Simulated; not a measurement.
# Ti2O4, r2SCAN0: a self-consistent calculation at fixed positions

Program: an electronic-structure code (development build), plane waves with its own PAW datasets. The cell is strained, with displaced atoms. It was generated, and needn't be a real material.

## Input

Lengths are in Å, energies in eV and positions fractional. Keys for the starting density, mixing and convergence are left out.

```yaml
crystal:
  lattice:
    - [-1.92408948, 1.93053507, 4.84077994]
    - [1.92549761, -1.9156705, 4.83543133]
    - [1.93480475, 1.92638578, -4.83487163]
  atoms:
    - { symbol: Ti, position: [0.99732588, 0.99485229, 0.99969529], spin: 1.0 }
    - { symbol: Ti, position: [0.74593963, 0.25438464, 0.5022673], spin: 1.0 }
    - { symbol: O, position: [0.17931501, 0.1746484, 0.00299358] }
    - { symbol: O, position: [0.92192928, 0.42327016, 0.4991036] }
    - { symbol: O, position: [0.57850665, 0.06919128, 0.49944317] }
    - { symbol: O, position: [0.82310079, 0.82007962, 0.99353029] }
kpoints:
  mp_grid: { grid: [3, 3, 4], shift: [0, 0, 0] }
magnetization:
  spin_polarized: true
scf:
  occupations: { method: fermi_dirac, width: 0.1213 }
hamiltonian:
  pseudopotentials: { kind: paw }
  xc: r2scan0
basis:
  ecutwfc: 500
```

## Result

The hybrid ran on the mesh above. Its free energy and density were then corrected to a 5×5×7 mesh, by adding the change that an r2SCAN run showed between the two meshes.

- Free energy: -7283.7674 eV per cell, -1213.9612 eV per atom (its zero depends on the PAW datasets)
- Valence electrons: 48
- k-points at the start of the run: 19
- Spin: collinear, with every site's spin moment under 0.01 μB

Electrons near each atom are the smooth valence density's integral over a sphere (radii in Å: Ti 1.40, O 0.95). The spheres may overlap, only waves up to 11 Å⁻¹ are summed, and the values aren't ionic charges.

| Atom | Electrons |
|---|---|
| Ti 1 | 12.65 |
| Ti 2 | 12.72 |
| O 3 | 5.91 |
| O 4 | 5.95 |
| O 5 | 5.93 |
| O 6 | 5.97 |

Long-wave Fourier components of the smooth valence density, as its integral over the cell times exp(-iG·r), in electrons:

| h k l | d, Å | Re | Im |
|---|---|---|---|
| 1 1 -1 | 4.838 | -0.11 | 0.44 |
| 1 0 0 | 3.587 | 12.2 | 12.8 |
| 0 1 0 | 3.586 | 12.3 | -12.1 |
| 1 0 -1 | 3.585 | 12.9 | -12.7 |
| 0 1 -1 | 3.579 | 12.7 | 12.6 |
| 0 0 1 | 2.736 | -0.01 | 0.16 |
| 1 -1 0 | 2.721 | 0.01 | -0.45 |
| 2 1 -1 | 2.478 | -1.74 | 2.36 |
| 1 2 -1 | 2.475 | -1.42 | -1.46 |
| 2 1 -2 | 2.475 | -2.08 | -1.34 |
| 1 2 -2 | 2.470 | -2.18 | 2.27 |
| 2 2 -2 | 2.419 | 6.70 | 0.61 |
| 1 1 0 | 2.384 | 2.54 | 0.14 |
| 1 1 -2 | 2.379 | 2.90 | 0.42 |

This state isn't known to be the ground state. A hybrid can settle in a wrong state on a partly filled d or f shell, so these values are doubtful.
